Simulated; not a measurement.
# Ni2Cu2As2S4, r2SCAN: a self-consistent calculation at fixed positions

Program: an electronic-structure code (development build), plane waves with its own PAW datasets. The cell is a known structure type with other elements put in, at an estimated volume. It was generated, and needn't be a real material.

## Input

Lengths are in Å, energies in eV and positions fractional. Keys for the starting density, mixing and convergence are left out.

```yaml
crystal:
  lattice:
    - [3.725853, 0.0, 0.0]
    - [1.862926, -7.874286, 0.0]
    - [0.0, 0.0, -5.805029]
  atoms:
    - { symbol: Ni, position: [0.233, 0.64, 0.75] }
    - { symbol: Ni, position: [0.873, 0.36, 0.25] }
    - { symbol: Cu, position: [0.506, 0.092, 0.751] }
    - { symbol: Cu, position: [0.598, 0.908, 0.251] }
    - { symbol: As, position: [0.282, 0.54, 0.133] }
    - { symbol: As, position: [0.822, 0.46, 0.633] }
    - { symbol: S, position: [0.466, 0.168, 0.35] }
    - { symbol: S, position: [0.634, 0.832, 0.85] }
    - { symbol: S, position: [0.166, 0.768, 0.35] }
    - { symbol: S, position: [0.934, 0.232, 0.85] }
kpoints:
  mp_grid: { grid: [5, 3, 3], shift: [0.5, 0.5, 0.5] }
magnetization:
  spin_polarized: false
scf:
  occupations: { method: cold, width: 0.0266 }
  lower_state_search: "off"
hamiltonian:
  pseudopotentials: { kind: paw }
  xc: r2scan
basis:
  ecutwfc: 500
```

## Result

- Free energy: -38308.2162 eV per cell, -3830.8216 eV per atom (its zero depends on the PAW datasets)
- Energy extrapolated to zero smearing: -38308.2153 eV per cell
- Valence electrons: 128
- k-points at the start of the run: 23
- Spin: not polarised

Electrons near each atom are the smooth valence density's integral over a sphere (radii in Å: Ni 1.38, Cu 1.40, As 1.40, S 1.32). The spheres may overlap, only waves up to 11 Å⁻¹ are summed, and the values aren't ionic charges.

| Atom | Electrons |
|---|---|
| Ni 1 | 17.70 |
| Ni 2 | 17.70 |
| Cu 3 | 18.97 |
| Cu 4 | 18.96 |
| As 5 | 14.17 |
| As 6 | 14.17 |
| S 7 | 5.41 |
| S 8 | 5.41 |
| S 9 | 5.52 |
| S 10 | 5.52 |

Long-wave Fourier components of the smooth valence density, as its integral over the cell times exp(-iG·r), in electrons:

| h k l | d, Å | Re | Im |
|---|---|---|---|
| 0 1 0 | 7.874 | -12.0 | 0.00 |
| 0 1 1 | 4.673 | -0.67 | 3.46 |
| 0 1 -1 | 4.673 | 0.67 | 3.46 |
| 0 2 0 | 3.937 | 16.7 | 0.00 |
| 1 0 0 | 3.626 | -14.8 | 4.94 |
| 1 1 0 | 3.626 | -14.8 | 4.94 |
| 0 2 1 | 3.258 | 44.7 | -4.77 |
| 0 2 -1 | 3.258 | -44.7 | -4.77 |
| 1 0 1 | 3.075 | 9.27 | -13.8 |
| 1 0 -1 | 3.075 | -15.7 | -4.87 |
| 1 1 1 | 3.075 | -9.27 | 13.8 |
| 1 1 -1 | 3.075 | 15.7 | 4.87 |
| 1 2 0 | 3.038 | -52.8 | 18.0 |
| 1 -1 0 | 3.038 | -52.8 | 18.0 |

This state isn't known to be the ground state.
